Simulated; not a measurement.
# Co4V2Ga2, r2SCAN +U: a self-consistent calculation at fixed positions

Program: an electronic-structure code (development build), plane waves with its own PAW datasets. The cell is a slab in vacuum. It was generated, and needn't be a real material.

## Input

Lengths are in Å, energies in eV and positions fractional. Keys for the starting density, mixing and convergence are left out.

```yaml
crystal:
  lattice:
    - [4.11743, 0.0, 0.0]
    - [0.071673, -6.055099, 0.0]
    - [0.0, 0.0, 19.3443807]
  atoms:
    - { symbol: Co, position: [0.208019, 0.975284, 0.44144023], spin: 3.0 }
    - { symbol: Co, position: [0.717587, 0.501622, 0.54388485], spin: -3.0 }
    - { symbol: Co, position: [0.28841, 0.493158, 0.43940409], spin: 3.0 }
    - { symbol: Co, position: [0.814194, 0.984898, 0.56059591], spin: -3.0 }
    - { symbol: V, position: [0.756466, 0.256719, 0.444275], spin: 2.0 }
    - { symbol: V, position: [0.225179, 0.723585, 0.5493563], spin: -2.0 }
    - { symbol: Ga, position: [0.715195, 0.747056, 0.45058951] }
    - { symbol: Ga, position: [0.287583, 0.269693, 0.5418425] }
kpoints:
  mp_grid: { grid: [5, 3, 1], shift: [0.0, 0.0, 0.0] }
magnetization:
  spin_polarized: true
scf:
  occupations: { method: methfessel_paxton, width: 0.0112 }
hamiltonian:
  pseudopotentials: { kind: paw }
  xc: r2scan
  hubbard:
    projectors: all-electron-ortho-atomic
    sites:
      - { species: Co, l: d, u: 4.52, j: 0.69 }
      - { species: V, l: d, u: 6.77, j: 0.86 }
efield:
  axis: 3
  dipole_correction: true
  amplitude: 0.016
basis:
  ecutwfc: 500
```

## Result

- Free energy: -33924.8306 eV per cell, -4240.6038 eV per atom (its zero depends on the PAW datasets)
- Energy extrapolated to zero smearing: -33924.8306 eV per cell
- Valence electrons: 120
- k-points at the start of the run: 8
- Spin: collinear
- Total spin moment of the cell: about -0.3 μB

Electrons near each atom are the smooth valence density's integral over a sphere (radii in Å: Co 1.39, V 1.40, Ga 1.40). The spheres may overlap, only waves up to 11 Å⁻¹ are summed, and the values aren't ionic charges. The spin moments are the program's own, from other spheres that don't overlap.

| Atom | Electrons | Spin moment, μB |
|---|---|---|
| Co 1 | 16.48 | 1.86 |
| Co 2 | 16.81 | -1.77 |
| Co 3 | 16.65 | 1.81 |
| Co 4 | 16.40 | -1.85 |
| V 5 | 11.99 | 2.24 |
| V 6 | 12.10 | -2.19 |
| Ga 7 | 12.42 | -0.02 |
| Ga 8 | 12.36 | 0.01 |

Long-wave Fourier components of the smooth valence density, as its integral over the cell times exp(-iG·r), in electrons:

| h k l | d, Å | Re | Im |
|---|---|---|---|
| 0 0 1 | 19.344 | -112 | -2.55 |
| 0 0 2 | 9.672 | 90.3 | 4.20 |
| 0 0 3 | 6.448 | -59.1 | -4.35 |
| 0 1 0 | 6.055 | -4.27 | 3.35 |
| 0 1 1 | 5.779 | 3.94 | -2.05 |
| 0 1 -1 | 5.779 | 5.03 | -4.12 |
| 0 1 2 | 5.132 | -4.23 | 0.83 |
| 0 1 -2 | 5.132 | -5.86 | 3.87 |
| 0 0 4 | 4.836 | 24.3 | 2.85 |
| 0 1 3 | 4.414 | 5.08 | -0.19 |
| 0 1 -3 | 4.414 | 6.35 | -2.36 |
| 1 0 0 | 4.117 | 0.20 | -0.39 |
| 1 0 1 | 4.027 | -6.68 | 1.83 |
| 1 0 -1 | 4.027 | 6.67 | -1.41 |

This state isn't known to be the ground state.
